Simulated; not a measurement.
# PrO2, r2SCAN: a self-consistent calculation at fixed positions

Program: an electronic-structure code (development build), plane waves with its own PAW datasets. The cell is a known structure type with other elements put in, at an estimated volume. It was generated, and needn't be a real material.

## Input

Lengths are in Å, energies in eV and positions fractional. Keys for the starting density, mixing and convergence are left out.

```yaml
crystal:
  lattice:
    - [0.0, 2.67265653, 2.67265653]
    - [2.67265653, 0.0, 2.67265653]
    - [2.67265653, 2.67265653, 0.0]
  symmetry: { detect: false, time_reversal: true }
  atoms:
    - { symbol: Pr, position: [0.0, 0.0, 0.0], spin: 1.0 }
    - { symbol: O, position: [0.25, 0.25, 0.25] }
    - { symbol: O, position: [0.75, 0.75, 0.75] }
kpoints:
  mp_grid: { grid: [6, 6, 6], shift: [0.0, 0.0, 0.0] }
magnetization:
  spin_polarized: true
scf:
  occupations: { method: fermi_dirac, width: 0.0276 }
hamiltonian:
  pseudopotentials: { kind: paw }
  xc: r2scan
basis:
  ecutwfc: 500
```

## Result

- Free energy: -8090.7348 eV per cell, -2696.9116 eV per atom (its zero depends on the PAW datasets)
- Energy extrapolated to zero smearing: -8090.7334 eV per cell
- Valence electrons: 25
- k-points at the start of the run: 112
- Spin: collinear
- Total spin moment of the cell: about 1.0 μB

Electrons near each atom are the smooth valence density's integral over a sphere (radii in Å: Pr 1.40, O 0.95). The spheres may overlap, only waves up to 11 Å⁻¹ are summed, and the values aren't ionic charges. The spin moments are the program's own, from other spheres that don't overlap.

| Atom | Electrons | Spin moment, μB |
|---|---|---|
| Pr 1 | 10.56 | 1.13 |
| O 2 | 5.74 | -0.10 |
| O 3 | 5.74 | -0.10 |

Long-wave Fourier components of the smooth valence density, as its integral over the cell times exp(-iG·r), in electrons:

| h k l | d, Å | Re | Im |
|---|---|---|---|
| 0 0 1 | 3.086 | 5.78 | 0.00 |
| 0 1 0 | 3.086 | 5.77 | 0.00 |
| 1 0 0 | 3.086 | 5.77 | 0.00 |
| 1 1 1 | 3.086 | 5.78 | 0.00 |
| 0 1 1 | 2.673 | -3.79 | 0.00 |
| 1 0 1 | 2.673 | -3.79 | 0.00 |
| 1 1 0 | 2.673 | -3.80 | 0.00 |
| 0 1 -1 | 1.890 | 7.48 | 0.00 |
| 1 0 -1 | 1.890 | 7.48 | 0.00 |
| 1 1 2 | 1.890 | 7.45 | 0.00 |
| 1 2 1 | 1.890 | 7.48 | 0.00 |
| 1 -1 0 | 1.890 | 7.51 | 0.00 |
| 2 1 1 | 1.890 | 7.48 | 0.00 |
| 0 1 2 | 1.612 | 0.83 | 0.00 |

This state isn't known to be the ground state. An open f shell has many self-consistent states, and a run often ends in a higher one.
